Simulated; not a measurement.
# Ir2Si2Tm, PBE: a self-consistent calculation at fixed positions

Program: an electronic-structure code (development build), plane waves with its own PAW datasets. The cell is a known structure type with other elements put in, then strained and with its atoms displaced. It was generated, and needn't be a real material.

## Input

Lengths are in Å, energies in eV and positions fractional. Keys for the starting density, mixing and convergence are left out.

```yaml
crystal:
  lattice:
    - [0.021799, 4.119281, -0.019957]
    - [4.129867, 0.021799, -0.007878]
    - [2.08526, 2.09442, -4.947179]
  atoms:
    - { symbol: Ir, position: [0.772503, 0.249572, 0.500039] }
    - { symbol: Ir, position: [0.210313, 0.726408, 0.510442] }
    - { symbol: Si, position: [0.386705, 0.420727, 0.24472] }
    - { symbol: Si, position: [0.606923, 0.596292, 0.731954] }
    - { symbol: Tm, position: [0.044037, 0.015837, 0.975561] }
kpoints:
  mp_grid: { grid: [5, 5, 4], shift: [0.5, 0.0, 0.0] }
magnetization:
  spin_polarized: false
scf:
  occupations: { method: fermi_dirac }
  lower_state_search: "off"
hamiltonian:
  pseudopotentials: { kind: paw }
  xc: pbe
basis:
  ecutwfc: 420
```

## Result

- Free energy: -38057.7264 eV per cell, -7611.5453 eV per atom (its zero depends on the PAW datasets)
- Energy extrapolated to zero smearing: -38057.5353 eV per cell
- Valence electrons: 65
- k-points at the start of the run: 51
- Spin: not polarised

Electrons near each atom are the smooth valence density's integral over a sphere (radii in Å: Ir 1.40, Si 1.40, Tm 1.40). The spheres may overlap, only waves up to 11 Å⁻¹ are summed, and the values aren't ionic charges.

| Atom | Electrons |
|---|---|
| Ir 1 | 16.33 |
| Ir 2 | 16.37 |
| Si 3 | 3.97 |
| Si 4 | 4.25 |
| Tm 5 | 20.89 |

Long-wave Fourier components of the smooth valence density, as its integral over the cell times exp(-iG·r), in electrons:

| h k l | d, Å | Re | Im |
|---|---|---|---|
| 0 0 1 | 4.933 | -8.50 | 3.90 |
| 0 1 1 | 3.814 | 17.0 | 0.96 |
| 1 0 1 | 3.814 | 11.5 | -2.50 |
| 0 1 0 | 3.804 | 12.8 | -1.74 |
| 1 0 0 | 3.788 | 19.0 | -4.67 |
| 1 1 1 | 2.932 | -1.83 | -5.21 |
| 1 -1 0 | 2.901 | -2.01 | -2.17 |
| 1 0 2 | 2.582 | 17.5 | 0.57 |
| 0 1 2 | 2.577 | 15.0 | 3.06 |
| 0 1 -1 | 2.568 | 16.3 | -3.46 |
| 1 0 -1 | 2.558 | 10.0 | -6.32 |
| 1 1 2 | 2.531 | 29.6 | -0.01 |
| 1 1 0 | 2.510 | 28.9 | -3.15 |
| 1 -1 1 | 2.505 | 30.2 | -1.19 |

This state isn't known to be the ground state.
